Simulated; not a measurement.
# F6Rb2KCr, revPBE: a self-consistent calculation at fixed positions

Program: an electronic-structure code (development build), plane waves with its own PAW datasets. The cell is strained, with displaced atoms. It was generated, and needn't be a real material.

## Input

Lengths are in Å, energies in eV and positions fractional. Keys for the starting density, mixing and convergence are left out.

```yaml
crystal:
  lattice:
    - [-0.072832, 4.24634, 4.238836]
    - [4.271073, -0.063592, 4.229596]
    - [4.256485, 4.222513, -0.049005]
  atoms:
    - { symbol: F, position: [0.794538, 0.213565, 0.21416] }
    - { symbol: F, position: [0.236037, 0.768651, 0.22767] }
    - { symbol: F, position: [0.224596, 0.774383, 0.772306] }
    - { symbol: F, position: [0.796959, 0.209802, 0.766643] }
    - { symbol: F, position: [0.209364, 0.227462, 0.782417] }
    - { symbol: F, position: [0.764227, 0.772398, 0.243843] }
    - { symbol: Rb, position: [0.247617, 0.26151, 0.251203] }
    - { symbol: Rb, position: [0.757636, 0.769595, 0.739676] }
    - { symbol: K, position: [0.498152, 0.515438, 0.507083] }
    - { symbol: Cr, position: [0.992633, 0.007804, 0.004786] }
kpoints:
  mp_grid: { grid: [4, 4, 4], shift: [0.5, 0.5, 0.5] }
magnetization:
  spin_polarized: false
scf:
  occupations: { method: fermi_dirac }
  lower_state_search: "off"
hamiltonian:
  pseudopotentials: { kind: paw }
  xc: revpbe
basis:
  ecutwfc: 420
```

## Result

- Free energy: -16333.6619 eV per cell, -1633.3662 eV per atom (its zero depends on the PAW datasets)
- Energy extrapolated to zero smearing: -16333.4574 eV per cell
- Valence electrons: 83
- k-points at the start of the run: 32
- Spin: not polarised

Electrons near each atom are the smooth valence density's integral over a sphere (radii in Å: F 0.96, Rb 1.40, K 1.40, Cr 1.40). The spheres may overlap, only waves up to 11 Å⁻¹ are summed, and the values aren't ionic charges.

| Atom | Electrons |
|---|---|
| F 1 | 6.77 |
| F 2 | 6.73 |
| F 3 | 6.74 |
| F 4 | 6.76 |
| F 5 | 6.75 |
| F 6 | 6.74 |
| Rb 7 | 7.48 |
| Rb 8 | 7.48 |
| K 9 | 8.10 |
| Cr 10 | 14.58 |

Long-wave Fourier components of the smooth valence density, as its integral over the cell times exp(-iG·r), in electrons:

| h k l | d, Å | Re | Im |
|---|---|---|---|
| 1 0 0 | 4.976 | 12.5 | 0.15 |
| 0 1 0 | 4.962 | 11.6 | 0.42 |
| 0 0 1 | 4.940 | 9.64 | -0.05 |
| 1 1 1 | 4.865 | 10.5 | 0.59 |
| 0 1 1 | 4.299 | 19.2 | -1.87 |
| 1 0 1 | 4.265 | 19.0 | 0.63 |
| 1 1 0 | 4.258 | 19.1 | -0.97 |
| 1 -1 0 | 3.059 | 13.7 | 5.84 |
| 1 0 -1 | 3.046 | 13.3 | -1.45 |
| 0 1 -1 | 3.028 | 12.7 | -2.97 |
| 1 2 1 | 3.005 | 12.6 | -3.49 |
| 2 1 1 | 2.999 | 12.9 | -1.35 |
| 1 1 2 | 2.997 | 12.5 | -3.50 |
| 1 -1 -1 | 2.611 | 2.08 | 0.98 |

This state isn't known to be the ground state.
